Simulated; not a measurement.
# TmZr7O16, PBE +U: a self-consistent calculation at fixed positions

Program: an electronic-structure code (development build), plane waves with its own PAW datasets. The cell is a crystal's, with a point defect. It was generated, and needn't be a real material.

## Input

Lengths are in Å, energies in eV and positions fractional. Keys for the starting density, mixing and convergence are left out.

```yaml
crystal:
  lattice:
    - [0.0, 5.04720216, 5.04720216]
    - [5.04720216, 0.0, 5.04720216]
    - [5.04720216, 5.04720216, 0.0]
  atoms:
    - { symbol: Tm, position: [0.0, 0.0, 0.0], spin: 2.0 }
    - { symbol: Zr, position: [0.0, 0.0, 0.5] }
    - { symbol: Zr, position: [0.0, 0.5, 0.0] }
    - { symbol: Zr, position: [0.0, 0.5, 0.5] }
    - { symbol: Zr, position: [0.5, 0.0, 0.0] }
    - { symbol: Zr, position: [0.5, 0.0, 0.5] }
    - { symbol: Zr, position: [0.5, 0.5, 0.0] }
    - { symbol: Zr, position: [0.5, 0.5, 0.5] }
    - { symbol: O, position: [0.126201619, 0.126201619, 0.126201619] }
    - { symbol: O, position: [0.126201619, 0.126201619, 0.621395144] }
    - { symbol: O, position: [0.126201619, 0.621395144, 0.126201619] }
    - { symbol: O, position: [0.125, 0.625, 0.625] }
    - { symbol: O, position: [0.621395144, 0.126201619, 0.126201619] }
    - { symbol: O, position: [0.625, 0.125, 0.625] }
    - { symbol: O, position: [0.625, 0.625, 0.125] }
    - { symbol: O, position: [0.625, 0.625, 0.625] }
    - { symbol: O, position: [0.375, 0.375, 0.375] }
    - { symbol: O, position: [0.375, 0.375, 0.875] }
    - { symbol: O, position: [0.375, 0.875, 0.375] }
    - { symbol: O, position: [0.378604856, 0.873798381, 0.873798381] }
    - { symbol: O, position: [0.875, 0.375, 0.375] }
    - { symbol: O, position: [0.873798381, 0.378604856, 0.873798381] }
    - { symbol: O, position: [0.873798381, 0.873798381, 0.378604856] }
    - { symbol: O, position: [0.873798381, 0.873798381, 0.873798381] }
kpoints:
  mp_grid: { grid: [3, 3, 3], shift: [0.0, 0.0, 0.0] }
magnetization:
  spin_polarized: true
scf:
  occupations: { method: fermi_dirac }
hamiltonian:
  pseudopotentials: { kind: paw }
  xc: pbe
  hubbard:
    projectors: all-electron-ortho-atomic
    sites: [{ species: Tm, l: f, u_eff: 3.55 }]
basis:
  ecutwfc: 420
total_charge: -1
```

## Result

- Free energy: -51301.6697 eV per cell, -2137.5696 eV per atom (its zero depends on the PAW datasets)
- Energy extrapolated to zero smearing: -51301.6697 eV per cell
- Valence electrons: 204
- k-points at the start of the run: 14 (the crystal's symmetry wasn't imposed)
- Spin: collinear

Electrons near each atom are the smooth valence density's integral over a sphere (radii in Å: Tm 1.40, Zr 1.40, O 0.95). The spheres may overlap, only waves up to 11 Å⁻¹ are summed, and the values aren't ionic charges. The spin moments are the program's own, from other spheres that don't overlap.

| Atom | Electrons | Spin moment, μB |
|---|---|---|
| Tm 1 | 21.34 | 1.92 |
| Zr 2 | 10.32 | 0.00 |
| Zr 3 | 10.32 | 0.00 |
| Zr 4 | 10.32 | 0.00 |
| Zr 5 | 10.32 | 0.00 |
| Zr 6 | 10.32 | 0.00 |
| Zr 7 | 10.32 | 0.00 |
| Zr 8 | 10.33 | 0.00 |
| O 9 | 5.84 | 0.01 |
| O 10 | 5.84 | 0.01 |
| O 11 | 5.84 | 0.01 |
| O 12 | 5.83 | 0.00 |
| O 13 | 5.84 | 0.01 |
| O 14 | 5.83 | 0.00 |
| O 15 | 5.83 | 0.00 |
| O 16 | 5.83 | 0.00 |
| O 17 | 5.83 | 0.00 |
| O 18 | 5.83 | 0.00 |
| O 19 | 5.83 | 0.00 |
| O 20 | 5.84 | 0.01 |
| O 21 | 5.83 | 0.00 |
| O 22 | 5.84 | 0.01 |
| O 23 | 5.84 | 0.01 |
| O 24 | 5.84 | 0.01 |

Eigenvalues of the Hubbard occupation matrices (spin up; spin down):

- Tm 1 4f: 1.00 1.00 1.00 1.00 1.00 1.00 1.00; 0.02 0.07 1.00 1.00 1.00 1.00 1.00

Long-wave Fourier components of the smooth valence density, as its integral over the cell times exp(-iG·r), in electrons:

| h k l | d, Å | Re | Im |
|---|---|---|---|
| 0 0 1 | 5.828 | 10.4 | 0.00 |
| 0 1 0 | 5.828 | 10.4 | 0.00 |
| 1 0 0 | 5.828 | 10.4 | 0.00 |
| 1 1 1 | 5.828 | 10.4 | 0.00 |
| 0 1 1 | 5.047 | 9.96 | 0.00 |
| 1 0 1 | 5.047 | 9.96 | 0.00 |
| 1 1 0 | 5.047 | 9.96 | 0.00 |
| 0 1 -1 | 3.569 | 10.2 | 0.00 |
| 1 0 -1 | 3.569 | 10.3 | 0.00 |
| 1 1 2 | 3.569 | 10.3 | 0.00 |
| 1 2 1 | 3.569 | 10.2 | 0.00 |
| 1 -1 0 | 3.569 | 10.2 | 0.00 |
| 2 1 1 | 3.569 | 10.3 | 0.00 |
| 0 1 2 | 3.044 | 9.73 | 0.00 |

This state isn't known to be the ground state. An open f shell has many self-consistent states, and a run often ends in a higher one.
